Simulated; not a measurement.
# BaMg2Li2Si2, r2SCAN: a self-consistent calculation at fixed positions

Program: an electronic-structure code (development build), plane waves with its own PAW datasets. The cell is strained, with displaced atoms. It was generated, and needn't be a real material.

## Input

Lengths are in Å, energies in eV and positions fractional. Keys for the starting density, mixing and convergence are left out.

```yaml
crystal:
  lattice:
    - [2.240666, 3.804713, -0.008804]
    - [-2.307567, 3.843338, -0.01159]
    - [-2.279982, 1.27165, 8.637255]
  atoms:
    - { symbol: Ba, position: [0.09044, 0.988828, 0.014206] }
    - { symbol: Mg, position: [0.797727, 0.346328, 0.607826] }
    - { symbol: Mg, position: [0.148392, 0.659765, 0.412577] }
    - { symbol: Li, position: [0.518293, 0.065179, 0.291185] }
    - { symbol: Li, position: [0.53481, 0.887231, 0.754142] }
    - { symbol: Si, position: [0.787545, 0.412606, 0.29941] }
    - { symbol: Si, position: [0.23867, 0.48446, 0.709138] }
kpoints:
  mp_grid: { grid: [5, 5, 2], shift: [0.5, 0.5, 0.0] }
magnetization:
  spin_polarized: false
scf:
  occupations: { method: cold, width: 0.0579 }
  lower_state_search: "off"
hamiltonian:
  pseudopotentials: { kind: paw }
  xc: r2scan
basis:
  ecutwfc: 500
```

## Result

- Free energy: -11506.9664 eV per cell, -1643.8523 eV per atom (its zero depends on the PAW datasets)
- Energy extrapolated to zero smearing: -11506.9664 eV per cell
- Valence electrons: 44
- k-points at the start of the run: 26
- Spin: not polarised

Electrons near each atom are the smooth valence density's integral over a sphere (radii in Å: Ba 1.40, Mg 1.40, Li 1.40, Si 1.40). The spheres may overlap, only waves up to 11 Å⁻¹ are summed, and the values aren't ionic charges.

| Atom | Electrons |
|---|---|
| Ba 1 | 7.38 |
| Mg 2 | 9.12 |
| Mg 3 | 9.09 |
| Li 4 | 2.93 |
| Li 5 | 2.90 |
| Si 6 | 3.32 |
| Si 7 | 3.41 |

Long-wave Fourier components of the smooth valence density, as its integral over the cell times exp(-iG·r), in electrons:

| h k l | d, Å | Re | Im |
|---|---|---|---|
| 0 0 1 | 8.642 | -9.56 | 0.37 |
| 0 0 2 | 4.321 | 2.62 | -0.26 |
| 0 1 1 | 3.892 | 17.3 | -1.25 |
| 1 0 0 | 3.836 | 7.61 | -0.86 |
| 1 1 0 | 3.785 | 8.51 | -1.00 |
| 0 1 0 | 3.772 | -3.90 | -0.22 |
| 1 0 -1 | 3.718 | 3.27 | -1.46 |
| 1 1 1 | 3.662 | 4.24 | -3.65 |
| 0 1 2 | 3.360 | -10.1 | 2.89 |
| 1 0 1 | 3.326 | -6.75 | -4.20 |
| 1 1 -1 | 3.301 | -8.13 | -3.84 |
| 0 1 -1 | 3.142 | 5.89 | 1.44 |
| 1 0 -2 | 3.109 | -1.50 | -3.92 |
| 1 1 2 | 3.070 | -2.82 | -3.06 |

This state isn't known to be the ground state.
